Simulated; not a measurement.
# FSn2Cd2, PBE: a self-consistent calculation at fixed positions

Program: an electronic-structure code (development build), plane waves with its own PAW datasets. The cell is a known structure type with other elements put in, then strained and with its atoms displaced. It was generated, and needn't be a real material.

## Input

Lengths are in Å, energies in eV and positions fractional. Keys for the starting density, mixing and convergence are left out.

```yaml
crystal:
  lattice:
    - [0.070306, 4.459286, 0.05768]
    - [4.390984, 0.070306, 0.041148]
    - [2.178171, 2.191241, -5.447401]
  atoms:
    - { symbol: F, position: [0.979639, 0.076243, 0.004272] }
    - { symbol: Sn, position: [0.391626, 0.339191, 0.222986] }
    - { symbol: Sn, position: [0.634328, 0.611142, 0.785824] }
    - { symbol: Cd, position: [0.728909, 0.226938, 0.524155] }
    - { symbol: Cd, position: [0.233918, 0.75562, 0.453353] }
kpoints:
  mp_grid: { grid: [4, 5, 4], shift: [0.0, 0.5, 0.5] }
magnetization:
  spin_polarized: false
scf:
  occupations: { method: gaussian, width: 0.1786 }
  lower_state_search: "off"
hamiltonian:
  pseudopotentials: { kind: paw }
  xc: pbe
basis:
  ecutwfc: 420
```

## Result

- Free energy: -29361.9826 eV per cell, -5872.3965 eV per atom (its zero depends on the PAW datasets)
- Energy extrapolated to zero smearing: -29361.9639 eV per cell
- Valence electrons: 75
- k-points at the start of the run: 40
- Spin: not polarised

Electrons near each atom are the smooth valence density's integral over a sphere (radii in Å: F 0.96, Sn 1.40, Cd 1.40). The spheres may overlap, only waves up to 11 Å⁻¹ are summed, and the values aren't ionic charges.

| Atom | Electrons |
|---|---|
| F 1 | 6.59 |
| Sn 2 | 12.61 |
| Sn 3 | 12.50 |
| Cd 4 | 18.97 |
| Cd 5 | 19.02 |

Long-wave Fourier components of the smooth valence density, as its integral over the cell times exp(-iG·r), in electrons:

| h k l | d, Å | Re | Im |
|---|---|---|---|
| 0 0 1 | 5.495 | -22.8 | -2.72 |
| 1 0 0 | 4.168 | -8.98 | 1.93 |
| 0 1 0 | 4.102 | -4.64 | -4.80 |
| 1 0 1 | 4.093 | -16.6 | 1.23 |
| 0 1 1 | 4.050 | -7.65 | -4.71 |
| 1 1 1 | 3.177 | -4.96 | -7.96 |
| 1 -1 0 | 3.079 | -6.35 | -2.40 |
| 1 0 -1 | 2.866 | 19.9 | 0.62 |
| 0 1 -1 | 2.838 | 6.14 | -0.49 |
| 1 0 2 | 2.795 | 21.8 | 2.25 |
| 1 1 0 | 2.789 | 29.2 | 2.46 |
| 0 1 2 | 2.787 | 0.71 | -3.91 |
| 0 0 2 | 2.747 | 14.0 | 3.69 |
| 1 1 2 | 2.713 | 33.6 | 5.33 |

This state isn't known to be the ground state.
